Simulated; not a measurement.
# O2C3H4, a composed functional: a self-consistent calculation at fixed positions

Program: an electronic-structure code (development build), plane waves with its own PAW datasets. The system is an isolated atom, molecule or cluster in a periodic box.

## Input

Lengths are in Å, energies in eV and positions fractional. Keys for the starting density, mixing and convergence are left out.

```yaml
crystal:
  lattice:
    - [10.49098, 0.0, 0.0]
    - [0.0, 10.806504, 0.0]
    - [0.0, 0.0, 10.491082]
  atoms:
    - { symbol: O, position: [0.468422265, 0.514956904, 0.648259166] }
    - { symbol: C, position: [0.553743332, 0.438367759, 0.580473504] }
    - { symbol: C, position: [0.414763019, 0.584679425, 0.548312361] }
    - { symbol: C, position: [0.473950812, 0.573535627, 0.414779918] }
    - { symbol: O, position: [0.568828452, 0.45392502, 0.443291034] }
    - { symbol: H, position: [0.648255751, 0.442207916, 0.618857206] }
    - { symbol: H, position: [0.533643756, 0.341474177, 0.575446312] }
    - { symbol: H, position: [0.351744249, 0.658525823, 0.552283984] }
    - { symbol: H, position: [0.443257443, 0.612426079, 0.351740834] }
kpoints:
  mp_grid: { grid: [1, 1, 1], shift: [0.0, 0.0, 0.0] }
magnetization:
  spin_polarized: false
scf:
  occupations: { method: fermi_dirac }
  lower_state_search: "off"
hamiltonian:
  pseudopotentials: { kind: paw }
  xc: { exchange: r2scan, correlation: pbesol }
basis:
  ecutwfc: 500
```

## Result

- Free energy: -1954.4486 eV per cell, -217.1610 eV per atom (its zero depends on the PAW datasets)
- Energy extrapolated to zero smearing: -1954.4486 eV per cell
- Valence electrons: 28
- k-points at the start of the run: 1
- Spin: not polarised

Electrons near each atom are the smooth valence density's integral over a sphere (radii in Å: O 0.95, C 1.06, H 0.66). The spheres may overlap, only waves up to 11 Å⁻¹ are summed, and the values aren't ionic charges.

| Atom | Electrons |
|---|---|
| O 1 | 5.97 |
| C 2 | 4.92 |
| C 3 | 4.48 |
| C 4 | 4.26 |
| O 5 | 5.75 |
| H 6 | 0.93 |
| H 7 | 0.94 |
| H 8 | 0.94 |
| H 9 | 1.23 |

Long-wave Fourier components of the smooth valence density, as its integral over the cell times exp(-iG·r), in electrons:

| h k l | d, Å | Re | Im |
|---|---|---|---|
| 0 1 0 | 10.806 | -24.4 | 1.28 |
| 0 0 1 | 10.491 | -22.2 | 4.24 |
| 1 0 0 | 10.491 | -24.7 | -0.05 |
| 0 1 1 | 7.527 | 19.9 | -4.79 |
| 0 1 -1 | 7.527 | 18.6 | 3.04 |
| 1 1 0 | 7.527 | 25.2 | -1.31 |
| 1 -1 0 | 7.527 | 18.0 | 0.65 |
| 1 0 1 | 7.418 | 20.3 | -3.93 |
| 1 0 -1 | 7.418 | 18.6 | 3.44 |
| 1 1 1 | 6.116 | -21.5 | 5.07 |
| 1 1 -1 | 6.116 | -18.5 | -2.73 |
| 1 -1 1 | 6.116 | -14.0 | 3.01 |
| 1 -1 -1 | 6.116 | -13.7 | -3.03 |
| 0 2 0 | 5.403 | 16.1 | -1.46 |

This state isn't known to be the ground state.
